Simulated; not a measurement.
# P2Ca2Ag2, a composed functional: a self-consistent calculation at fixed positions

Program: an electronic-structure code (development build), plane waves with its own PAW datasets. The cell is a known structure type with other elements put in, then strained and with its atoms displaced. It was generated, and needn't be a real material.

## Input

Lengths are in Å, energies in eV and positions fractional. Keys for the starting density, mixing and convergence are left out.

```yaml
crystal:
  lattice:
    - [4.397906, 0.000926, 0.002308]
    - [-2.198151, 3.820801, -0.002026]
    - [0.004309, -0.001879, 8.225036]
  atoms:
    - { symbol: P, position: [0.326806, 0.679506, 0.268269] }
    - { symbol: P, position: [0.714435, 0.317917, 0.722997] }
    - { symbol: Ca, position: [0.029923, 0.023691, 0.993734] }
    - { symbol: Ca, position: [0.056216, 0.021902, 0.518222] }
    - { symbol: Ag, position: [0.392553, 0.71959, 0.77955] }
    - { symbol: Ag, position: [0.673797, 0.295458, 0.258532] }
kpoints:
  mp_grid: { grid: [5, 5, 3], shift: [0.0, 0.5, 0.0] }
magnetization:
  spin_polarized: false
scf:
  occupations: { method: fermi_dirac, width: 0.1452 }
  lower_state_search: "off"
hamiltonian:
  pseudopotentials: { kind: paw }
  xc: { exchange: r2scan, correlation: pbe }
basis:
  ecutwfc: 500
```

## Result

- Free energy: -20373.3105 eV per cell, -3395.5518 eV per atom (its zero depends on the PAW datasets)
- Energy extrapolated to zero smearing: -20373.2972 eV per cell
- Valence electrons: 68
- k-points at the start of the run: 38
- Spin: not polarised

Electrons near each atom are the smooth valence density's integral over a sphere (radii in Å: P 1.39, Ca 1.40, Ag 1.40). The spheres may overlap, only waves up to 11 Å⁻¹ are summed, and the values aren't ionic charges.

| Atom | Electrons |
|---|---|
| P 1 | 4.54 |
| P 2 | 4.58 |
| Ca 3 | 8.30 |
| Ca 4 | 8.34 |
| Ag 5 | 18.21 |
| Ag 6 | 18.20 |

Long-wave Fourier components of the smooth valence density, as the integral over the cell of the density times exp(-iG·r), in electrons:

| h k l | d, Å | Re | Im |
|---|---|---|---|
| 0 0 1 | 8.225 | 1.10 | 1.01 |
| 0 0 2 | 4.112 | -21.3 | 5.75 |
| 0 1 0 | 3.821 | 3.87 | -1.61 |
| 1 0 0 | 3.812 | -7.34 | 0.56 |
| 1 -1 0 | 3.811 | -8.20 | 1.68 |
| 0 1 -1 | 3.466 | 22.2 | 0.99 |
| 0 1 1 | 3.465 | -22.2 | 5.62 |
| 1 0 1 | 3.460 | 15.5 | -4.20 |
| 1 -1 1 | 3.459 | -18.1 | 8.03 |
| 1 0 -1 | 3.458 | -17.8 | 1.33 |
| 1 -1 -1 | 3.457 | 18.1 | -0.23 |
| 0 1 -2 | 2.800 | 20.8 | 0.86 |
| 0 1 2 | 2.799 | 12.9 | -2.89 |
| 1 -1 2 | 2.797 | 22.2 | -6.73 |

This state isn't known to be the ground state.
